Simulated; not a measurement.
# Ba2YbHO6, PBE +U: a self-consistent calculation at fixed positions

Program: an electronic-structure code (development build), plane waves with its own PAW datasets. The cell is a known structure type with other elements put in, then strained and with its atoms displaced. It was generated, and needn't be a real material.

## Input

Lengths are in Å, energies in eV and positions fractional. Keys for the starting density, mixing and convergence are left out.

```yaml
crystal:
  lattice:
    - [0.050767, 4.068529, 3.936432]
    - [4.022785, -0.161621, 4.148819]
    - [4.05144, 4.309571, -0.190275]
  atoms:
    - { symbol: Ba, position: [0.219872, 0.244026, 0.273021] }
    - { symbol: Ba, position: [0.748602, 0.75397, 0.745073] }
    - { symbol: Yb, position: [0.495319, 0.494007, 0.500253], spin: 1.0 }
    - { symbol: H, position: [0.95299, 0.026901, 0.009151] }
    - { symbol: O, position: [0.76148, 0.228821, 0.278096] }
    - { symbol: O, position: [0.218474, 0.739663, 0.241501] }
    - { symbol: O, position: [0.253646, 0.759124, 0.744802] }
    - { symbol: O, position: [0.75511, 0.266308, 0.729573] }
    - { symbol: O, position: [0.217105, 0.268615, 0.756662] }
    - { symbol: O, position: [0.752725, 0.760355, 0.250022] }
kpoints:
  mp_grid: { grid: [4, 4, 4], shift: [0.0, 0.0, 0.5] }
magnetization:
  spin_polarized: true
scf:
  occupations: { method: fermi_dirac }
hamiltonian:
  pseudopotentials: { kind: paw }
  xc: pbe
  hubbard:
    projectors: all-electron-ortho-atomic
    sites: [{ species: Yb, l: f, u_eff: 2.18 }]
basis:
  ecutwfc: 420
```

## Result

- Free energy: -29111.8405 eV per cell, -2911.1840 eV per atom (its zero depends on the PAW datasets)
- Energy extrapolated to zero smearing: -29111.7101 eV per cell
- Valence electrons: 81
- k-points at the start of the run: 32
- Spin: collinear
- Total spin moment of the cell: about 4.5 μB

Electrons near each atom are the smooth valence density's integral over a sphere (radii in Å: Ba 1.40, Yb 1.40, H 0.66, O 0.95). The spheres may overlap, only waves up to 11 Å⁻¹ are summed, and the values aren't ionic charges. The spin moments are the program's own, from other spheres that don't overlap.

| Atom | Electrons | Spin moment, μB |
|---|---|---|
| Ba 1 | 7.40 | 0.00 |
| Ba 2 | 7.38 | 0.00 |
| Yb 3 | 22.84 | 0.91 |
| H 4 | 0.30 | -0.03 |
| O 5 | 5.56 | 0.42 |
| O 6 | 5.43 | 0.69 |
| O 7 | 5.48 | 0.60 |
| O 8 | 5.52 | 0.50 |
| O 9 | 5.49 | 0.57 |
| O 10 | 5.45 | 0.59 |

Eigenvalues of the Hubbard occupation matrices (spin up; spin down):

- Yb 3 4f: 0.98 0.99 0.99 1.00 1.00 1.00 1.00; 0.58 0.77 0.84 0.97 0.98 0.99 1.00

Long-wave Fourier components of the smooth valence density, as its integral over the cell times exp(-iG·r), in electrons:

| h k l | d, Å | Re | Im |
|---|---|---|---|
| 0 0 1 | 4.941 | -22.0 | 0.13 |
| 0 1 0 | 4.897 | -19.2 | -0.85 |
| 1 1 1 | 4.662 | -17.5 | -0.98 |
| 1 0 0 | 4.585 | -15.3 | -0.05 |
| 1 0 1 | 4.254 | 19.2 | -2.08 |
| 1 1 0 | 4.124 | 19.1 | 0.74 |
| 0 1 1 | 4.011 | 19.1 | 1.02 |
| 0 1 -1 | 3.114 | 15.3 | 3.69 |
| 1 1 2 | 2.947 | 14.9 | -0.14 |
| 1 -1 0 | 2.890 | 13.9 | 2.11 |
| 1 2 1 | 2.885 | 13.7 | 4.40 |
| 1 0 -1 | 2.865 | 13.8 | 0.32 |
| 2 1 1 | 2.829 | 14.0 | -1.19 |
| 1 0 2 | 2.627 | -16.9 | -0.13 |

This state isn't known to be the ground state.
